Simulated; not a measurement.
# Mn2Ge2La, r2SCAN with spin-orbit coupling: a self-consistent calculation at fixed positions

Program: an electronic-structure code (development build), plane waves with its own PAW datasets. The cell is a known structure type with other elements put in, at an estimated volume. It was generated, and needn't be a real material.

## Input

Lengths are in Å, energies in eV and positions fractional. Keys for the starting density, mixing and convergence are left out.

```yaml
crystal:
  lattice:
    - [0.0, 4.191026, 0.0]
    - [4.191026, 0.0, 0.0]
    - [2.095513, 2.095513, -5.404834]
  atoms:
    - { symbol: Mn, position: [0.75, 0.25, 0.5] }
    - { symbol: Mn, position: [0.25, 0.75, 0.5] }
    - { symbol: Ge, position: [0.381, 0.381, 0.238] }
    - { symbol: Ge, position: [0.619, 0.619, 0.762] }
    - { symbol: La, position: [0.0, 0.0, 0.0] }
kpoints:
  mp_grid: { grid: [5, 5, 4], shift: [0.0, 0.0, 0.5] }
magnetization:
  noncollinear: true
  spin_orbit: true
scf:
  occupations: { method: fermi_dirac }
hamiltonian:
  pseudopotentials: { kind: paw_fr }
  xc: r2scan
basis:
  ecutwfc: 500
```

## Result

- Free energy: -22656.9440 eV per cell, -4531.3888 eV per atom (its zero depends on the PAW datasets)
- Energy extrapolated to zero smearing: -22656.8090 eV per cell
- Valence electrons: 69
- k-points at the start of the run: 30
- Spin: spinor wavefunctions, with every site's spin moment under 0.01 μB

Electrons near each atom are the smooth valence density's integral over a sphere (radii in Å: Mn 1.40, Ge 1.40, La 1.40). The spheres may overlap, only waves up to 11 Å⁻¹ are summed, and the values aren't ionic charges.

| Atom | Electrons |
|---|---|
| Mn 1 | 14.48 |
| Mn 2 | 14.48 |
| Ge 3 | 13.25 |
| Ge 4 | 13.25 |
| La 5 | 8.17 |

Long-wave Fourier components of the smooth valence density, as its integral over the cell times exp(-iG·r), in electrons:

| h k l | d, Å | Re | Im |
|---|---|---|---|
| 0 0 1 | 5.405 | -17.0 | 0.00 |
| 0 1 0 | 3.908 | -10.4 | 0.00 |
| 0 1 1 | 3.908 | -10.4 | 0.00 |
| 1 0 0 | 3.908 | -10.4 | 0.00 |
| 1 0 1 | 3.908 | -10.4 | 0.00 |
| 1 1 1 | 2.963 | 2.49 | 0.00 |
| 1 -1 0 | 2.963 | 2.49 | 0.00 |
| 0 1 2 | 2.732 | 14.7 | 0.00 |
| 0 1 -1 | 2.732 | 14.7 | 0.00 |
| 1 0 2 | 2.732 | 14.7 | 0.00 |
| 1 0 -1 | 2.732 | 14.7 | 0.00 |
| 0 0 2 | 2.702 | 4.45 | 0.00 |
| 1 1 0 | 2.599 | 23.1 | 0.00 |
| 1 1 2 | 2.599 | 23.1 | 0.00 |

A later search on this cell and these settings reached a state 616 meV per atom lower, so the state above isn't the ground state.
